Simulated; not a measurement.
# Mn2Sb2, r2SCAN: a self-consistent calculation at fixed positions

Program: an electronic-structure code (development build), plane waves with its own PAW datasets. The cell is a known structure type with other elements put in, at an estimated volume. It was generated, and needn't be a real material.

## Input

Lengths are in Å, energies in eV and positions fractional. Keys for the starting density, mixing and convergence are left out.

```yaml
crystal:
  lattice:
    - [5.66626107, 2.83313053, 2.83313053]
    - [2.83313053, 5.66626107, 2.83313053]
    - [2.83313053, 2.83313053, 5.66626107]
  atoms:
    - { symbol: Mn, position: [0.0, 0.0, 0.0], spin: 4.0 }
    - { symbol: Mn, position: [0.5, 0.5, 0.5], spin: 4.0 }
    - { symbol: Sb, position: [0.25, 0.25, 0.25] }
    - { symbol: Sb, position: [0.75, 0.75, 0.75] }
kpoints:
  mp_grid: { grid: [5, 5, 5], shift: [0.0, 0.0, 0.0] }
magnetization:
  spin_polarized: true
scf:
  occupations: { method: fermi_dirac, width: 0.042 }
hamiltonian:
  pseudopotentials: { kind: paw }
  xc: r2scan
basis:
  ecutwfc: 500
```

## Result

- Free energy: -20806.8454 eV per cell, -5201.7114 eV per atom (its zero depends on the PAW datasets)
- Energy extrapolated to zero smearing: -20806.8412 eV per cell
- Valence electrons: 60
- k-points at the start of the run: 19
- Spin: collinear
- Total spin moment of the cell: about 8.0 μB

Electrons near each atom are the smooth valence density's integral over a sphere (radii in Å: Mn 1.40, Sb 1.40). The spheres may overlap, only waves up to 11 Å⁻¹ are summed, and the values aren't ionic charges. The spin moments are the program's own, from other spheres that don't overlap.

| Atom | Electrons | Spin moment, μB |
|---|---|---|
| Mn 1 | 13.99 | 4.16 |
| Mn 2 | 13.99 | 4.16 |
| Sb 3 | 13.20 | -0.20 |
| Sb 4 | 13.20 | -0.20 |

Long-wave Fourier components of the smooth valence density, as its integral over the cell times exp(-iG·r), in electrons:

| h k l | d, Å | Re | Im |
|---|---|---|---|
| 1 0 1 | 3.271 | 2.60 | 0.00 |
| 0 1 1 | 3.271 | 2.60 | 0.00 |
| 1 1 0 | 3.271 | 2.60 | 0.00 |
| 2 2 2 | 3.271 | 2.60 | 0.00 |
| 1 1 2 | 2.833 | 36.7 | 0.00 |
| 2 1 1 | 2.833 | 36.7 | 0.00 |
| 1 2 1 | 2.833 | 36.7 | 0.00 |
| 0 1 -1 | 2.003 | 26.8 | 0.00 |
| 1 0 -1 | 2.003 | 26.8 | 0.00 |
| 1 -1 0 | 2.003 | 26.8 | 0.00 |
| 3 2 3 | 2.003 | 26.8 | 0.00 |
| 2 3 3 | 2.003 | 26.8 | 0.00 |
| 3 3 2 | 2.003 | 26.8 | 0.00 |
| 0 0 2 | 1.708 | 3.22 | 0.00 |

This state isn't known to be the ground state.
